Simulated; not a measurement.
# Nb2Pt4, r2SCAN: a self-consistent calculation at fixed positions

Program: an electronic-structure code (development build), plane waves with its own PAW datasets. The cell is a known structure type with other elements put in, at an estimated volume. It was generated, and needn't be a real material.

## Input

Lengths are in Å, energies in eV and positions fractional. Keys for the starting density, mixing and convergence are left out.

```yaml
crystal:
  lattice:
    - [0.0, 3.608431, 3.608431]
    - [3.608431, 0.0, 3.608431]
    - [3.608431, 3.608431, 0.0]
  atoms:
    - { symbol: Nb, position: [0.0, 0.0, 0.0] }
    - { symbol: Nb, position: [0.25, 0.25, 0.25] }
    - { symbol: Pt, position: [0.625, 0.625, 0.625] }
    - { symbol: Pt, position: [0.125, 0.625, 0.625] }
    - { symbol: Pt, position: [0.625, 0.625, 0.125] }
    - { symbol: Pt, position: [0.625, 0.125, 0.625] }
kpoints:
  mp_grid: { grid: [4, 4, 4], shift: [0.0, 0.0, 0.0] }
magnetization:
  spin_polarized: false
scf:
  occupations: { method: fermi_dirac }
  lower_state_search: "off"
hamiltonian:
  pseudopotentials: { kind: paw }
  xc: r2scan
basis:
  ecutwfc: 500
```

## Result

- Free energy: -59276.1625 eV per cell, -9879.3604 eV per atom (its zero depends on the PAW datasets)
- Energy extrapolated to zero smearing: -59276.0558 eV per cell
- Valence electrons: 98
- k-points at the start of the run: 8
- Spin: not polarised

Electrons near each atom are the smooth valence density's integral over a sphere (radii in Å: Nb 1.40, Pt 1.40). The spheres may overlap, only waves up to 11 Å⁻¹ are summed, and the values aren't ionic charges.

| Atom | Electrons |
|---|---|
| Nb 1 | 11.15 |
| Nb 2 | 11.15 |
| Pt 3 | 17.52 |
| Pt 4 | 17.52 |
| Pt 5 | 17.52 |
| Pt 6 | 17.52 |

Long-wave Fourier components of the smooth valence density, as the integral over the cell of the density times exp(-iG·r), in electrons:

| h k l | d, Å | Re | Im |
|---|---|---|---|
| 0 0 1 | 4.167 | -10.3 | 10.3 |
| 0 1 0 | 4.167 | -10.3 | 10.3 |
| 1 0 0 | 4.167 | -10.3 | 10.3 |
| 1 1 1 | 4.167 | -10.3 | -10.3 |
| 0 1 -1 | 2.551 | 10.8 | 0.00 |
| 1 0 -1 | 2.551 | 10.8 | 0.00 |
| 1 1 2 | 2.551 | 10.8 | 0.00 |
| 1 2 1 | 2.551 | 10.8 | 0.00 |
| 1 -1 0 | 2.551 | 10.8 | 0.00 |
| 2 1 1 | 2.551 | 10.8 | 0.00 |
| 1 1 -1 | 2.176 | 14.6 | -14.6 |
| 1 2 0 | 2.176 | 14.6 | 14.6 |
| 2 1 0 | 2.176 | 14.6 | 14.6 |
| 2 2 1 | 2.176 | 14.6 | -14.6 |

This state isn't known to be the ground state.
